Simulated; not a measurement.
# LaPb4BSc3, PBE: a self-consistent calculation at fixed positions

Program: an electronic-structure code (development build), plane waves with its own PAW datasets. The cell is a stack of two films. It was generated, and needn't be a real material.

## Input

Lengths are in Å, energies in eV and positions fractional. Keys for the starting density, mixing and convergence are left out.

```yaml
crystal:
  lattice:
    - [4.582244, -0.010554, -0.131379]
    - [-0.010554, 4.740917, 0.025377]
    - [-0.276022, 0.053316, 10.580259]
  atoms:
    - { symbol: La, position: [0.301528, 0.296112, 0.393369] }
    - { symbol: Pb, position: [0.805709, 0.789122, 0.379577] }
    - { symbol: Pb, position: [0.297934, 0.824522, 0.139742] }
    - { symbol: Pb, position: [0.801335, 0.31562, 0.107507] }
    - { symbol: Pb, position: [0.88867, 0.743432, 0.6394] }
    - { symbol: B, position: [0.357914, 0.24327, 0.849543] }
    - { symbol: Sc, position: [0.435828, 0.215343, 0.655356] }
    - { symbol: Sc, position: [0.870264, 0.227266, 0.866007] }
    - { symbol: Sc, position: [0.364741, 0.744074, 0.844979] }
kpoints:
  mp_grid: { grid: [4, 4, 2], shift: [0.5, 0.0, 0.5] }
magnetization:
  spin_polarized: false
scf:
  occupations: { method: fermi_dirac }
  lower_state_search: "off"
hamiltonian:
  pseudopotentials: { kind: paw }
  xc: pbe
basis:
  ecutwfc: 420
```

## Result

- Free energy: -60438.5567 eV per cell, -6715.3952 eV per atom (its zero depends on the PAW datasets)
- Energy extrapolated to zero smearing: -60438.4434 eV per cell
- Valence electrons: 103
- k-points at the start of the run: 16
- Spin: not polarised

Electrons near each atom are the smooth valence density's integral over a sphere (radii in Å: La 1.40, Pb 1.40, B 1.15, Sc 1.40). The spheres may overlap, only waves up to 11 Å⁻¹ are summed, and the values aren't ionic charges.

| Atom | Electrons |
|---|---|
| La 1 | 8.29 |
| Pb 2 | 12.18 |
| Pb 3 | 12.02 |
| Pb 4 | 12.07 |
| Pb 5 | 12.19 |
| B 6 | 2.88 |
| Sc 7 | 9.80 |
| Sc 8 | 9.76 |
| Sc 9 | 9.60 |

Long-wave Fourier components of the smooth valence density, as its integral over the cell times exp(-iG·r), in electrons:

| h k l | d, Å | Re | Im |
|---|---|---|---|
| 0 0 1 | 10.568 | 1.48 | 3.76 |
| 0 0 2 | 5.284 | -7.72 | -3.04 |
| 0 1 0 | 4.741 | 3.51 | 3.31 |
| 1 0 0 | 4.577 | 0.70 | 4.73 |
| 0 1 1 | 4.342 | 3.32 | -7.65 |
| 0 1 -1 | 4.309 | -4.67 | -8.26 |
| 1 0 -1 | 4.287 | -2.24 | -1.24 |
| 1 0 1 | 4.119 | -0.17 | -6.16 |
| 1 0 -2 | 3.557 | 3.25 | 4.53 |
| 0 1 2 | 3.547 | -1.80 | -3.95 |
| 0 0 3 | 3.522 | -3.55 | -11.4 |
| 0 1 -2 | 3.511 | -2.72 | -3.96 |
| 1 0 2 | 3.370 | 3.96 | 4.76 |
| 1 -1 0 | 3.300 | -5.15 | -7.51 |

This state isn't known to be the ground state.
